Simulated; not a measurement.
# KF3, r2SCAN: a self-consistent calculation at fixed positions

Program: an electronic-structure code (development build), plane waves with its own PAW datasets. The cell is a crystal's, with a point defect. It was generated, and needn't be a real material.

## Input

Lengths are in Å, energies in eV and positions fractional. Keys for the starting density, mixing and convergence are left out.

```yaml
crystal:
  lattice:
    - [3.862717, -0.013225, 0.007863]
    - [-0.013225, 3.844757, -0.021255]
    - [0.007863, -0.021255, 3.80991]
  atoms:
    - { symbol: K, position: [0.499859, 0.486044, 0.508502] }
    - { symbol: F, position: [0.514501, 0.033112, 0.003844] }
    - { symbol: F, position: [0.03724, 0.484204, 0.991443] }
    - { symbol: F, position: [0.001201, 0.992315, 0.511005] }
kpoints:
  mp_grid: { grid: [5, 5, 5], shift: [0.0, 0.0, 0.5] }
magnetization:
  spin_polarized: false
scf:
  occupations: { method: fermi_dirac, width: 0.0258 }
  lower_state_search: "off"
hamiltonian:
  pseudopotentials: { kind: paw }
  xc: r2scan
basis:
  ecutwfc: 500
```

## Result

- Free energy: -3967.0709 eV per cell, -991.7677 eV per atom (its zero depends on the PAW datasets)
- Energy extrapolated to zero smearing: -3967.0530 eV per cell
- Valence electrons: 30
- k-points at the start of the run: 63
- Spin: not polarised

Electrons near each atom are the smooth valence density's integral over a sphere (radii in Å: K 1.40, F 0.96). The spheres may overlap, only waves up to 11 Å⁻¹ are summed, and the values aren't ionic charges.

| Atom | Electrons |
|---|---|
| K 1 | 7.88 |
| F 2 | 6.44 |
| F 3 | 6.43 |
| F 4 | 6.43 |

Long-wave Fourier components of the smooth valence density, as its integral over the cell times exp(-iG·r), in electrons:

| h k l | d, Å | Re | Im |
|---|---|---|---|
| 1 0 0 | 3.863 | -0.30 | -0.89 |
| 0 1 0 | 3.845 | -0.23 | -2.07 |
| 0 0 1 | 3.810 | -0.12 | 0.91 |
| 1 -1 0 | 2.734 | -0.22 | 0.39 |
| 0 1 -1 | 2.721 | -0.58 | -1.11 |
| 1 0 1 | 2.718 | -0.54 | -0.18 |
| 1 1 0 | 2.716 | -0.25 | 2.80 |
| 1 0 -1 | 2.707 | -0.71 | -1.16 |
| 0 1 1 | 2.691 | -0.61 | -1.67 |
| 1 -1 1 | 2.233 | -16.4 | 1.83 |
| 1 1 -1 | 2.217 | -16.2 | 1.02 |
| 1 -1 -1 | 2.210 | -16.1 | 1.08 |
| 1 1 1 | 2.206 | -16.2 | 1.72 |
| 2 0 0 | 1.931 | 13.5 | -2.42 |

This state isn't known to be the ground state.
